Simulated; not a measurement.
# CaCo, a composed functional: a self-consistent calculation at fixed positions

Program: an electronic-structure code (development build), plane waves with its own PAW datasets. The cell is a known structure type with other elements put in, then strained and with its atoms displaced. It was generated, and needn't be a real material.

## Input

Lengths are in Å, energies in eV and positions fractional. Keys for the starting density, mixing and convergence are left out.

```yaml
crystal:
  lattice:
    - [3.422764, -0.059299, 0.044027]
    - [-0.059299, 3.260167, -0.014732]
    - [0.044027, -0.014732, 3.474448]
  atoms:
    - { symbol: Ca, position: [0.518831, 0.503301, 0.485118], spin: 0.0 }
    - { symbol: Co, position: [0.998164, 0.985548, 0.993665], spin: 3.0 }
kpoints:
  mp_grid: { grid: [3, 3, 3], shift: [0, 0, 0] }
magnetization:
  spin_polarized: true
scf:
  occupations: { method: fermi_dirac }
hamiltonian:
  pseudopotentials: { kind: paw }
  xc:
    exchange: pbe
    correlation: pbe
    exx: [{ coeff: 0.212, omega: 1.12 }, { coeff: 0.096 }]
basis:
  ecutwfc: 420
```

## Result

The hybrid ran on the mesh above. Its free energy and density were then corrected to a 5×6×5 mesh, by adding the change that a PBE run showed between the two meshes.

- Free energy: -6941.2699 eV per cell, -3470.6350 eV per atom (its zero depends on the PAW datasets)
- Valence electrons: 27
- k-points at the start of the run: 14
- Spin: collinear
- Total spin moment of the cell: about 1.0 μB

Electrons near each atom are the smooth valence density's integral over a sphere (radii in Å: Ca 1.40, Co 1.39). The spheres may overlap, only waves up to 11 Å⁻¹ are summed, and the values aren't ionic charges. The spin moments are the program's own, from other spheres that don't overlap.

| Atom | Electrons | Spin moment, μB |
|---|---|---|
| Ca 1 | 8.60 | -0.17 |
| Co 2 | 16.29 | 1.63 |

Long-wave Fourier components of the smooth valence density, as its integral over the cell times exp(-iG·r), in electrons:

| h k l | d, Å | Re | Im |
|---|---|---|---|
| 0 0 1 | 3.474 | 7.14 | -0.06 |
| 1 0 0 | 3.420 | 7.28 | 0.90 |
| 0 1 0 | 3.259 | 7.10 | 1.32 |
| 1 0 1 | 2.469 | 15.9 | 0.46 |
| 1 0 -1 | 2.407 | 15.4 | -1.26 |
| 1 -1 0 | 2.402 | 15.6 | -1.32 |
| 0 1 -1 | 2.386 | 15.4 | 0.05 |
| 0 1 1 | 2.367 | 15.3 | 1.74 |
| 1 1 0 | 2.319 | 15.1 | 0.51 |
| 1 -1 1 | 1.998 | 5.96 | -0.36 |
| 1 -1 -1 | 1.954 | 5.90 | -0.45 |
| 1 1 1 | 1.939 | 5.79 | 1.48 |
| 1 1 -1 | 1.918 | 5.92 | 1.36 |
| 0 0 2 | 1.737 | 11.0 | 1.18 |

This state isn't known to be the ground state.
